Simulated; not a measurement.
# SnPrO3, r2SCAN: a self-consistent calculation at fixed positions

Program: an electronic-structure code (development build), plane waves with its own PAW datasets. The cell is a known structure type with other elements put in, at an estimated volume. It was generated, and needn't be a real material.

## Input

Lengths are in Å, energies in eV and positions fractional. Keys for the starting density, mixing and convergence are left out.

```yaml
crystal:
  lattice:
    - [4.104219, 0.0, 0.0]
    - [0.0, 4.104219, 0.0]
    - [0.0, 0.0, 4.104219]
  atoms:
    - { symbol: Sn, position: [0.0, 0.0, 0.0] }
    - { symbol: Pr, position: [0.5, 0.5, 0.5] }
    - { symbol: O, position: [0.0, 0.5, 0.5] }
    - { symbol: O, position: [0.5, 0.0, 0.5] }
    - { symbol: O, position: [0.5, 0.5, 0.0] }
kpoints:
  mp_grid: { grid: [5, 5, 5], shift: [0.5, 0.5, 0.5] }
magnetization:
  spin_polarized: false
scf:
  occupations: { method: fermi_dirac }
  lower_state_search: standard
hamiltonian:
  pseudopotentials: { kind: paw }
  xc: r2scan
basis:
  ecutwfc: 500
```

## Result

- Free energy: -14694.0525 eV per cell, -2938.8105 eV per atom (its zero depends on the PAW datasets)
- Energy extrapolated to zero smearing: -14693.9822 eV per cell
- Valence electrons: 45
- k-points at the start of the run: 10
- Spin: not polarised

Electrons near each atom are the smooth valence density's integral over a sphere (radii in Å: Sn 1.40, Pr 1.40, O 0.95). The spheres may overlap, only waves up to 11 Å⁻¹ are summed, and the values aren't ionic charges.

| Atom | Electrons |
|---|---|
| Sn 1 | 11.86 |
| Pr 2 | 11.44 |
| O 3 | 5.78 |
| O 4 | 5.78 |
| O 5 | 5.78 |

Long-wave Fourier components of the smooth valence density, as its integral over the cell times exp(-iG·r), in electrons:

| h k l | d, Å | Re | Im |
|---|---|---|---|
| 0 0 1 | 4.104 | -3.25 | 0.00 |
| 0 1 0 | 4.104 | -3.25 | 0.00 |
| 1 0 0 | 4.104 | -3.25 | 0.00 |
| 0 1 1 | 2.902 | 8.74 | 0.00 |
| 0 1 -1 | 2.902 | 8.74 | 0.00 |
| 1 0 1 | 2.902 | 8.74 | 0.00 |
| 1 0 -1 | 2.902 | 8.74 | 0.00 |
| 1 1 0 | 2.902 | 8.74 | 0.00 |
| 1 -1 0 | 2.902 | 8.74 | 0.00 |
| 1 1 1 | 2.370 | 14.0 | 0.00 |
| 1 1 -1 | 2.370 | 14.0 | 0.00 |
| 1 -1 1 | 2.370 | 14.0 | 0.00 |
| 1 -1 -1 | 2.370 | 14.0 | 0.00 |
| 0 0 2 | 2.052 | 17.5 | 0.00 |

This state isn't known to be the ground state.
